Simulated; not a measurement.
# AuY, PBE: a self-consistent calculation at fixed positions

Program: an electronic-structure code (development build), plane waves with its own PAW datasets. The cell is a known structure type with other elements put in, at an estimated volume. It was generated, and needn't be a real material.

## Input

Lengths are in Å, energies in eV and positions fractional. Keys for the starting density, mixing and convergence are left out.

```yaml
crystal:
  lattice:
    - [3.564364, 0.0, 0.0]
    - [0.0, 3.564364, 0.0]
    - [0.0, 0.0, 3.564364]
  atoms:
    - { symbol: Au, position: [0.0, 0.0, 0.0] }
    - { symbol: "Y", position: [0.5, 0.5, 0.5] }
kpoints:
  mp_grid: { grid: [5, 5, 5], shift: [0.5, 0.5, 0.5] }
magnetization:
  spin_polarized: false
scf:
  occupations: { method: fermi_dirac }
  lower_state_search: "off"
hamiltonian:
  pseudopotentials: { kind: paw }
  xc: pbe
basis:
  ecutwfc: 420
```

## Result

- Free energy: -16999.6919 eV per cell, -8499.8459 eV per atom (its zero depends on the PAW datasets)
- Energy extrapolated to zero smearing: -16999.6560 eV per cell
- Valence electrons: 30
- k-points at the start of the run: 10
- Spin: not polarised

Electrons near each atom are the smooth valence density's integral over a sphere (radii in Å: Au 1.40, Y 1.40). The spheres may overlap, only waves up to 11 Å⁻¹ are summed, and the values aren't ionic charges.

| Atom | Electrons |
|---|---|
| Au 1 | 17.91 |
| Y 2 | 8.88 |

Long-wave Fourier components of the smooth valence density, as its integral over the cell times exp(-iG·r), in electrons:

| h k l | d, Å | Re | Im |
|---|---|---|---|
| 0 0 1 | 3.564 | 7.17 | 0.00 |
| 0 1 0 | 3.564 | 7.17 | 0.00 |
| 1 0 0 | 3.564 | 7.17 | 0.00 |
| 0 1 1 | 2.520 | 13.9 | 0.00 |
| 0 1 -1 | 2.520 | 13.9 | 0.00 |
| 1 0 1 | 2.520 | 13.9 | 0.00 |
| 1 0 -1 | 2.520 | 13.9 | 0.00 |
| 1 1 0 | 2.520 | 13.9 | 0.00 |
| 1 -1 0 | 2.520 | 13.9 | 0.00 |
| 1 1 1 | 2.058 | 4.21 | 0.00 |
| 1 1 -1 | 2.058 | 4.21 | 0.00 |
| 1 -1 1 | 2.058 | 4.21 | 0.00 |
| 1 -1 -1 | 2.058 | 4.21 | 0.00 |
| 0 0 2 | 1.782 | 7.80 | 0.00 |

This state isn't known to be the ground state.
